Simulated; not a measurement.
# AlPO4, PBE: a self-consistent calculation at fixed positions

Program: an electronic-structure code (development build), plane waves with its own PAW datasets. The cell matches entry 1544552 of the Crystallography Open Database, at 0.994 times its volume per atom.

## Input

Lengths are in Å, energies in eV and positions fractional. Keys for the starting density, mixing and convergence are left out.

```yaml
crystal:
  lattice:
    - [3.829901, 0.0, 0.0]
    - [0.0, 2.500712, 0.0]
    - [0.182704, 0.0, 4.023342]
  atoms:
    - { symbol: Al, position: [0.0, 0.0, 0.0] }
    - { symbol: P, position: [0.5, 0.5, 0.5] }
    - { symbol: O, position: [0.69, 0.0, 0.33] }
    - { symbol: O, position: [0.31, 0.0, 0.67] }
    - { symbol: O, position: [0.774, 0.5, 0.814] }
    - { symbol: O, position: [0.226, 0.5, 0.186] }
kpoints:
  mp_grid: { grid: [5, 7, 5], shift: [0.0, 0.5, 0.5] }
magnetization:
  spin_polarized: false
scf:
  occupations: { method: fermi_dirac }
  lower_state_search: "off"
hamiltonian:
  pseudopotentials: { kind: paw }
  xc: pbe
basis:
  ecutwfc: 420
```

## Result

- Free energy: -3562.8185 eV per cell, -593.8031 eV per atom (its zero depends on the PAW datasets)
- Energy extrapolated to zero smearing: -3562.8185 eV per cell
- Valence electrons: 32
- k-points at the start of the run: 52
- Spin: not polarised

Electrons near each atom are the smooth valence density's integral over a sphere (radii in Å: Al 1.40, P 1.39, O 0.95). The spheres may overlap, only waves up to 11 Å⁻¹ are summed, and the values aren't ionic charges.

| Atom | Electrons |
|---|---|
| Al 1 | 6.88 |
| P 2 | 10.89 |
| O 3 | 6.31 |
| O 4 | 6.31 |
| O 5 | 6.16 |
| O 6 | 6.16 |

Long-wave Fourier components of the smooth valence density, as its integral over the cell times exp(-iG·r), in electrons:

| h k l | d, Å | Re | Im |
|---|---|---|---|
| 0 0 1 | 4.023 | -2.20 | 0.00 |
| 1 0 0 | 3.826 | -3.45 | 0.00 |
| 1 0 1 | 2.837 | 2.80 | 0.00 |
| 1 0 -1 | 2.712 | 4.46 | 0.00 |
| 0 1 0 | 2.501 | -0.70 | 0.00 |
| 0 1 1 | 2.124 | -5.43 | 0.00 |
| 0 1 -1 | 2.124 | -5.43 | 0.00 |
| 1 1 0 | 2.093 | -3.01 | 0.00 |
| 1 -1 0 | 2.093 | -3.01 | 0.00 |
| 0 0 2 | 2.012 | -7.37 | 0.00 |
| 2 0 0 | 1.913 | -9.66 | 0.00 |
| 1 1 1 | 1.876 | 10.4 | 0.00 |
| 1 -1 1 | 1.876 | 10.4 | 0.00 |
| 1 1 -1 | 1.838 | -9.28 | 0.00 |

This state isn't known to be the ground state.
